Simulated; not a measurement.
# Bi2Cl4Cu2Ir2, PBE: a self-consistent calculation at fixed positions

Program: an electronic-structure code (development build), plane waves with its own PAW datasets. The cell is a known structure type with other elements put in, at an estimated volume. It was generated, and needn't be a real material.

## Input

Lengths are in Å, energies in eV and positions fractional. Keys for the starting density, mixing and convergence are left out.

```yaml
crystal:
  lattice:
    - [3.930148, 0.0, 0.0]
    - [1.965074, -6.330419, 0.0]
    - [0.0, 0.0, -8.512844]
  atoms:
    - { symbol: Bi, position: [0.2997, 0.4006, 0.75] }
    - { symbol: Bi, position: [0.7003, 0.5994, 0.25] }
    - { symbol: Cl, position: [0.35239, 0.29522, 0.43825] }
    - { symbol: Cl, position: [0.64761, 0.70478, 0.93825] }
    - { symbol: Cl, position: [0.64761, 0.70478, 0.56175] }
    - { symbol: Cl, position: [0.35239, 0.29522, 0.06175] }
    - { symbol: Cu, position: [0.0, 0.0, 0.5] }
    - { symbol: Cu, position: [0.0, 0.0, 0.0] }
    - { symbol: Ir, position: [0.93727, 0.12546, 0.75] }
    - { symbol: Ir, position: [0.06273, 0.87454, 0.25] }
kpoints:
  mp_grid: { grid: [5, 3, 2], shift: [0.0, 0.5, 0.0] }
magnetization:
  spin_polarized: false
scf:
  occupations: { method: fermi_dirac, width: 0.0531 }
  lower_state_search: "off"
hamiltonian:
  pseudopotentials: { kind: paw }
  xc: pbe
basis:
  ecutwfc: 420
```

## Result

- Free energy: -66229.0102 eV per cell, -6622.9010 eV per atom (its zero depends on the PAW datasets)
- Energy extrapolated to zero smearing: -66228.9595 eV per cell
- Valence electrons: 130
- k-points at the start of the run: 16
- Spin: not polarised

Electrons near each atom are the smooth valence density's integral over a sphere (radii in Å: Bi 1.40, Cl 1.28, Cu 1.40, Ir 1.40). The spheres may overlap, only waves up to 11 Å⁻¹ are summed, and the values aren't ionic charges.

| Atom | Electrons |
|---|---|
| Bi 1 | 12.81 |
| Bi 2 | 12.81 |
| Cl 3 | 6.17 |
| Cl 4 | 6.17 |
| Cl 5 | 6.17 |
| Cl 6 | 6.17 |
| Cu 7 | 18.71 |
| Cu 8 | 18.71 |
| Ir 9 | 16.11 |
| Ir 10 | 16.11 |

Long-wave Fourier components of the smooth valence density, as its integral over the cell times exp(-iG·r), in electrons:

| h k l | d, Å | Re | Im |
|---|---|---|---|
| 0 1 0 | 6.330 | 29.3 | 0.00 |
| 0 1 1 | 5.080 | 25.4 | 0.00 |
| 0 1 -1 | 5.080 | -25.4 | 0.00 |
| 0 0 2 | 4.256 | 0.17 | 0.00 |
| 1 0 0 | 3.753 | 37.0 | 0.00 |
| 1 1 0 | 3.753 | 37.0 | 0.00 |
| 0 1 2 | 3.532 | 26.3 | 0.00 |
| 0 1 -2 | 3.532 | 26.3 | 0.00 |
| 1 0 1 | 3.434 | 3.27 | 0.00 |
| 1 0 -1 | 3.434 | -3.27 | 0.00 |
| 1 1 1 | 3.434 | -3.27 | 0.00 |
| 1 1 -1 | 3.434 | 3.27 | 0.00 |
| 0 2 0 | 3.165 | 21.9 | 0.00 |
| 0 2 1 | 2.967 | 7.92 | 0.00 |

This state isn't known to be the ground state.
